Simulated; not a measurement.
# Ge2Ag2SrH8, BLYP: a self-consistent calculation at fixed positions

Program: an electronic-structure code (development build), plane waves with its own PAW datasets. The cell is a stack of two films. It was generated, and needn't be a real material.

## Input

Lengths are in Å, energies in eV and positions fractional. Keys for the starting density, mixing and convergence are left out.

```yaml
crystal:
  lattice:
    - [5.833894, -0.019491, -0.017759]
    - [-0.824617, 3.896054, -0.067249]
    - [-0.053897, -0.309805, 16.521295]
  atoms:
    - { symbol: Ge, position: [0.388553, 0.808802, 0.138793] }
    - { symbol: Ge, position: [0.979895, 0.647038, 0.207196] }
    - { symbol: Ag, position: [0.632226, 0.391116, 0.087098] }
    - { symbol: Ag, position: [0.751745, 0.008551, 0.247914] }
    - { symbol: Sr, position: [0.006288, 0.149808, 0.030958] }
    - { symbol: H, position: [0.069379, 0.058615, 0.339074] }
    - { symbol: H, position: [0.591734, 0.591612, 0.442361] }
    - { symbol: H, position: [0.065714, 0.068851, 0.524582] }
    - { symbol: H, position: [0.618003, 0.558666, 0.615518] }
    - { symbol: H, position: [0.087383, 0.097968, 0.677091] }
    - { symbol: H, position: [0.601711, 0.549457, 0.769736] }
    - { symbol: H, position: [0.106441, 0.050057, 0.86991] }
    - { symbol: H, position: [0.638853, 0.617727, 0.946876] }
kpoints:
  mp_grid: { grid: [3, 5, 1], shift: [0.5, 0.5, 0.0] }
magnetization:
  spin_polarized: false
scf:
  occupations: { method: methfessel_paxton, width: 0.1177 }
  lower_state_search: "off"
hamiltonian:
  pseudopotentials: { kind: paw }
  xc: blyp
basis:
  ecutwfc: 420
```

## Result

- Free energy: -27485.7085 eV per cell, -2114.2853 eV per atom (its zero depends on the PAW datasets)
- Energy extrapolated to zero smearing: -27485.7065 eV per cell
- Valence electrons: 84
- k-points at the start of the run: 8
- Spin: not polarised

Electrons near each atom are the smooth valence density's integral over a sphere (radii in Å: Ge 1.40, Ag 1.40, Sr 1.40, H 0.66). The spheres may overlap, only waves up to 11 Å⁻¹ are summed, and the values aren't ionic charges.

| Atom | Electrons |
|---|---|
| Ge 1 | 12.86 |
| Ge 2 | 12.94 |
| Ag 3 | 18.15 |
| Ag 4 | 18.08 |
| Sr 5 | 8.00 |
| H 6 | 0.47 |
| H 7 | 0.43 |
| H 8 | 0.40 |
| H 9 | 0.39 |
| H 10 | 0.39 |
| H 11 | 0.40 |
| H 12 | 0.50 |
| H 13 | 0.50 |

Long-wave Fourier components of the smooth valence density, as its integral over the cell times exp(-iG·r), in electrons:

| h k l | d, Å | Re | Im |
|---|---|---|---|
| 0 0 1 | 16.513 | 36.2 | -51.4 |
| 0 0 2 | 8.256 | -14.7 | -37.9 |
| 1 0 0 | 5.703 | -0.41 | 22.9 |
| 0 0 3 | 5.504 | -14.8 | -1.24 |
| 1 0 -1 | 5.414 | -23.5 | 6.68 |
| 1 0 1 | 5.368 | 12.1 | 5.22 |
| 1 0 -2 | 4.723 | -12.0 | -20.1 |
| 1 0 2 | 4.662 | -3.62 | 0.10 |
| 0 0 4 | 4.128 | 4.54 | -1.57 |
| 1 0 -3 | 3.988 | 13.5 | -15.6 |
| 1 0 3 | 3.933 | -3.09 | 23.2 |
| 0 1 0 | 3.891 | 4.26 | 4.37 |
| 0 1 -1 | 3.819 | -15.2 | 3.21 |
| 0 1 1 | 3.757 | 4.01 | -9.55 |

This state isn't known to be the ground state.
